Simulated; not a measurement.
# Pt4BP, revPBE: a self-consistent calculation at fixed positions

Program: an electronic-structure code (development build), plane waves with its own PAW datasets. The cell is a known structure type with other elements put in, at an estimated volume. It was generated, and needn't be a real material.

## Input

Lengths are in Å, energies in eV and positions fractional. Keys for the starting density, mixing and convergence are left out.

```yaml
crystal:
  lattice:
    - [0.0, 4.945999, 0.0]
    - [5.275732, 0.0, 0.0]
    - [2.637866, 2.472999, -4.25827]
  atoms:
    - { symbol: Pt, position: [0.405, 0.315, 0.77] }
    - { symbol: Pt, position: [0.825, 0.915, 0.77] }
    - { symbol: Pt, position: [0.595, 0.085, 0.23] }
    - { symbol: Pt, position: [0.175, 0.685, 0.23] }
    - { symbol: B, position: [0.5, 0.0, 0.0] }
    - { symbol: P, position: [0.0, 0.0, 0.0] }
kpoints:
  mp_grid: { grid: [4, 4, 4], shift: [0.0, 0.0, 0.5] }
magnetization:
  spin_polarized: false
scf:
  occupations: { method: fermi_dirac }
  lower_state_search: "off"
hamiltonian:
  pseudopotentials: { kind: paw }
  xc: revpbe
basis:
  ecutwfc: 420
```

## Result

- Free energy: -51039.6109 eV per cell, -8506.6018 eV per atom (its zero depends on the PAW datasets)
- Energy extrapolated to zero smearing: -51039.5729 eV per cell
- Valence electrons: 80
- k-points at the start of the run: 17
- Spin: not polarised

Electrons near each atom are the smooth valence density's integral over a sphere (radii in Å: Pt 1.40, B 1.15, P 1.39). The spheres may overlap, only waves up to 11 Å⁻¹ are summed, and the values aren't ionic charges.

| Atom | Electrons |
|---|---|
| Pt 1 | 17.51 |
| Pt 2 | 17.51 |
| Pt 3 | 17.51 |
| Pt 4 | 17.51 |
| B 5 | 5.65 |
| P 6 | 7.43 |

Long-wave Fourier components of the smooth valence density, as its integral over the cell times exp(-iG·r), in electrons:

| h k l | d, Å | Re | Im |
|---|---|---|---|
| 0 1 0 | 4.485 | 18.5 | 0.00 |
| 0 1 1 | 4.485 | 18.5 | 0.00 |
| 1 0 0 | 4.277 | -9.36 | 0.00 |
| 1 0 1 | 4.277 | -9.36 | 0.00 |
| 0 0 1 | 4.258 | 12.2 | 0.00 |
| 1 1 1 | 3.608 | -3.30 | 0.00 |
| 1 -1 0 | 3.608 | -3.30 | 0.00 |
| 1 1 0 | 2.753 | -0.25 | 36.3 |
| 1 -1 -1 | 2.753 | -0.25 | -36.3 |
| 1 1 2 | 2.753 | -0.25 | -36.3 |
| 1 -1 1 | 2.753 | -0.25 | 36.3 |
| 0 2 1 | 2.638 | -27.9 | 0.00 |
| 0 1 2 | 2.500 | -4.28 | 0.00 |
| 0 1 -1 | 2.500 | -4.28 | 0.00 |

This state isn't known to be the ground state.
